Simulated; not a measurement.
# Cu4S6Sn2, PBE: a self-consistent calculation at fixed positions

Program: an electronic-structure code (development build), plane waves with its own PAW datasets. The cell is a slab in vacuum. It was generated, and needn't be a real material.

## Input

Lengths are in Å, energies in eV and positions fractional. Keys for the starting density, mixing and convergence are left out.

```yaml
crystal:
  lattice:
    - [6.617538, 0.0, 0.0]
    - [2.074915, 6.233803, 0.0]
    - [0.0, 0.0, 20.89353122]
  atoms:
    - { symbol: Cu, position: [0.508718, 0.469532, 0.4962452] }
    - { symbol: Cu, position: [0.045816, 0.950378, 0.50790826] }
    - { symbol: Cu, position: [0.027034, 0.493887, 0.41074764] }
    - { symbol: Cu, position: [0.515751, 0.974792, 0.59496459] }
    - { symbol: S, position: [0.90577, 0.855129, 0.39807996] }
    - { symbol: S, position: [0.458843, 0.340956, 0.60192004] }
    - { symbol: S, position: [0.366357, 0.846033, 0.50417921] }
    - { symbol: S, position: [0.877406, 0.346291, 0.50175272] }
    - { symbol: S, position: [0.858154, 0.886987, 0.58780312] }
    - { symbol: S, position: [0.383093, 0.357105, 0.43155143] }
    - { symbol: Sn, position: [0.003995, 0.496478, 0.59172709] }
    - { symbol: Sn, position: [0.51086, 0.006173, 0.42136043] }
kpoints:
  mp_grid: { grid: [3, 3, 1], shift: [0.5, 0.0, 0.0] }
magnetization:
  spin_polarized: false
scf:
  occupations: { method: fermi_dirac }
hamiltonian:
  pseudopotentials: { kind: paw }
  xc: pbe
basis:
  ecutwfc: 420
efield:
  axis: 3
  dipole_correction: true
  amplitude: -0.267
```

## Result

- Free energy: -43960.2523 eV per cell, -3663.3544 eV per atom (its zero depends on the PAW datasets)
- Energy extrapolated to zero smearing: -43960.1586 eV per cell
- Valence electrons: 140
- k-points at the start of the run: 5
- Spin: not polarised

Electrons near each atom are the smooth valence density's integral over a sphere (radii in Å: Cu 1.40, S 1.32, Sn 1.40). The spheres may overlap, only waves up to 11 Å⁻¹ are summed, and the values aren't ionic charges.

| Atom | Electrons |
|---|---|
| Cu 1 | 19.21 |
| Cu 2 | 18.89 |
| Cu 3 | 18.43 |
| Cu 4 | 18.54 |
| S 5 | 5.22 |
| S 6 | 5.16 |
| S 7 | 5.64 |
| S 8 | 5.37 |
| S 9 | 5.46 |
| S 10 | 6.03 |
| Sn 11 | 12.16 |
| Sn 12 | 12.41 |

Long-wave Fourier components of the smooth valence density, as its integral over the cell times exp(-iG·r), in electrons:

| h k l | d, Å | Re | Im |
|---|---|---|---|
| 0 0 1 | 20.893 | -125 | 2.99 |
| 0 0 2 | 10.447 | 84.9 | -3.83 |
| 0 0 3 | 6.965 | -36.6 | 1.76 |
| 1 0 0 | 6.279 | -1.79 | -2.90 |
| 0 1 0 | 6.234 | 0.24 | 2.50 |
| 1 0 1 | 6.013 | -0.72 | -4.62 |
| 1 0 -1 | 6.013 | 4.55 | 11.4 |
| 0 1 1 | 5.974 | -0.87 | 6.03 |
| 0 1 -1 | 5.974 | 0.73 | -10.3 |
| 1 0 2 | 5.382 | 2.42 | 7.39 |
| 1 0 -2 | 5.382 | -6.78 | -16.4 |
| 0 1 2 | 5.353 | 1.79 | -13.0 |
| 0 1 -2 | 5.353 | -2.53 | 15.5 |
| 1 1 0 | 5.348 | -19.3 | 14.8 |

This state isn't known to be the ground state.
